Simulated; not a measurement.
# Ni2SrSb2, PBE: a self-consistent calculation at fixed positions

Program: an electronic-structure code (development build), plane waves with its own PAW datasets. The cell is strained, with displaced atoms. It was generated, and needn't be a real material.

## Input

Lengths are in Å, energies in eV and positions fractional. Keys for the starting density, mixing and convergence are left out.

```yaml
crystal:
  lattice:
    - [-0.028661, 4.502349, -0.096473]
    - [4.500646, -0.028661, -0.058566]
    - [2.306742, 2.353387, -5.578086]
  atoms:
    - { symbol: Ni, position: [0.72752, 0.311348, 0.504273] }
    - { symbol: Ni, position: [0.267776, 0.739053, 0.486517] }
    - { symbol: Sr, position: [0.989553, 0.068686, 0.953437] }
    - { symbol: Sb, position: [0.397699, 0.332117, 0.287915] }
    - { symbol: Sb, position: [0.615501, 0.633905, 0.75565] }
kpoints:
  mp_grid: { grid: [5, 4, 4], shift: [0.0, 0.0, 0.0] }
magnetization:
  spin_polarized: false
scf:
  occupations: { method: tetrahedron }
  lower_state_search: "off"
hamiltonian:
  pseudopotentials: { kind: paw }
  xc: pbe
basis:
  ecutwfc: 420
```

## Result

- Free energy: -28194.5806 eV per cell, -5638.9161 eV per atom (its zero depends on the PAW datasets)
- Valence electrons: 76
- k-points at the start of the run: 42
- Spin: not polarised

Electrons near each atom are the smooth valence density's integral over a sphere (radii in Å: Ni 1.38, Sr 1.40, Sb 1.40). The spheres may overlap, only waves up to 11 Å⁻¹ are summed, and the values aren't ionic charges.

| Atom | Electrons |
|---|---|
| Ni 1 | 17.63 |
| Ni 2 | 17.60 |
| Sr 3 | 8.07 |
| Sb 4 | 13.30 |
| Sb 5 | 13.23 |

Long-wave Fourier components of the smooth valence density, as the integral over the cell of the density times exp(-iG·r), in electrons:

| h k l | d, Å | Re | Im |
|---|---|---|---|
| 0 0 1 | 5.495 | -28.1 | 1.59 |
| 1 0 1 | 4.228 | -3.92 | 4.53 |
| 0 1 1 | 4.203 | -1.78 | -1.52 |
| 0 1 0 | 4.126 | -14.0 | -2.90 |
| 1 0 0 | 4.103 | -14.7 | 1.07 |
| 1 -1 0 | 3.203 | -3.80 | -4.88 |
| 1 1 1 | 3.160 | -4.16 | 1.48 |
| 1 0 2 | 2.902 | 17.6 | -2.08 |
| 0 1 2 | 2.878 | 7.85 | -0.53 |
| 0 1 -1 | 2.805 | 21.6 | -0.11 |
| 1 1 2 | 2.799 | 27.5 | -0.79 |
| 1 0 -1 | 2.783 | 20.5 | 0.12 |
| 1 -1 1 | 2.782 | 21.8 | 9.71 |
| 1 -1 -1 | 2.753 | 30.4 | 4.27 |

This state isn't known to be the ground state. Spin polarisation was switched off, and a magnetic state may lie much lower.
